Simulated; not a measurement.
# KAg2Se4Sb, a composed functional: a self-consistent calculation at fixed positions

Program: an electronic-structure code (development build), plane waves with its own PAW datasets. The cell is disordered. It was generated, and needn't be a real material.

## Input

Lengths are in Å, energies in eV and positions fractional. Keys for the starting density, mixing and convergence are left out.

```yaml
crystal:
  lattice:
    - [7.01909, 0.737941, -0.111573]
    - [-0.64111, 5.827377, -0.501671]
    - [-0.305927, -0.492631, 5.905911]
  atoms:
    - { symbol: K, position: [0.612379, 0.607294, 0.278817] }
    - { symbol: Ag, position: [0.894099, 0.555442, 0.797462] }
    - { symbol: Ag, position: [0.256429, 0.019255, 0.444746] }
    - { symbol: Se, position: [0.861027, 0.048076, 0.605441] }
    - { symbol: Se, position: [0.765141, 0.073582, 0.06583] }
    - { symbol: Se, position: [0.142218, 0.518285, 0.400501] }
    - { symbol: Se, position: [0.436216, 0.439996, 0.735969] }
    - { symbol: Sb, position: [0.170434, 0.184299, 0.970473] }
kpoints:
  mp_grid: { grid: [3, 3, 3], shift: [0.5, 0.0, 0.0] }
magnetization:
  spin_polarized: false
scf:
  occupations: { method: fermi_dirac }
  lower_state_search: "off"
hamiltonian:
  pseudopotentials: { kind: paw }
  xc: { exchange: pbe, correlation: pbe }
basis:
  ecutwfc: 420
```

## Result

- Free energy: -45079.2989 eV per cell, -5634.9124 eV per atom (its zero depends on the PAW datasets)
- Energy extrapolated to zero smearing: -45079.2333 eV per cell
- Valence electrons: 126
- k-points at the start of the run: 14
- Spin: not polarised

Electrons near each atom are the smooth valence density's integral over a sphere (radii in Å: K 1.40, Ag 1.40, Se 1.40, Sb 1.40). The spheres may overlap, only waves up to 11 Å⁻¹ are summed, and the values aren't ionic charges.

| Atom | Electrons |
|---|---|
| K 1 | 7.82 |
| Ag 2 | 17.79 |
| Ag 3 | 17.84 |
| Se 4 | 14.72 |
| Se 5 | 14.72 |
| Se 6 | 14.74 |
| Se 7 | 14.76 |
| Sb 8 | 12.81 |

Long-wave Fourier components of the smooth valence density, as its integral over the cell times exp(-iG·r), in electrons:

| h k l | d, Å | Re | Im |
|---|---|---|---|
| 1 0 0 | 7.037 | 20.0 | -4.49 |
| 0 0 1 | 5.839 | -10.8 | 14.3 |
| 0 1 0 | 5.806 | -0.91 | -17.4 |
| 1 0 -1 | 4.675 | 9.65 | 14.3 |
| 1 -1 0 | 4.514 | 15.1 | 6.17 |
| 0 1 -1 | 4.498 | -6.87 | 4.23 |
| 1 1 0 | 4.444 | -2.47 | 3.16 |
| 1 0 1 | 4.332 | -11.0 | 25.0 |
| 1 1 -1 | 3.874 | 1.30 | -1.44 |
| 0 1 1 | 3.819 | 4.73 | -23.9 |
| 1 -1 1 | 3.711 | 12.7 | 15.8 |
| 2 0 0 | 3.519 | -23.0 | 11.6 |
| 1 -1 -1 | 3.446 | -4.87 | -4.72 |
| 1 1 1 | 3.274 | -12.0 | 1.89 |

This state isn't known to be the ground state.
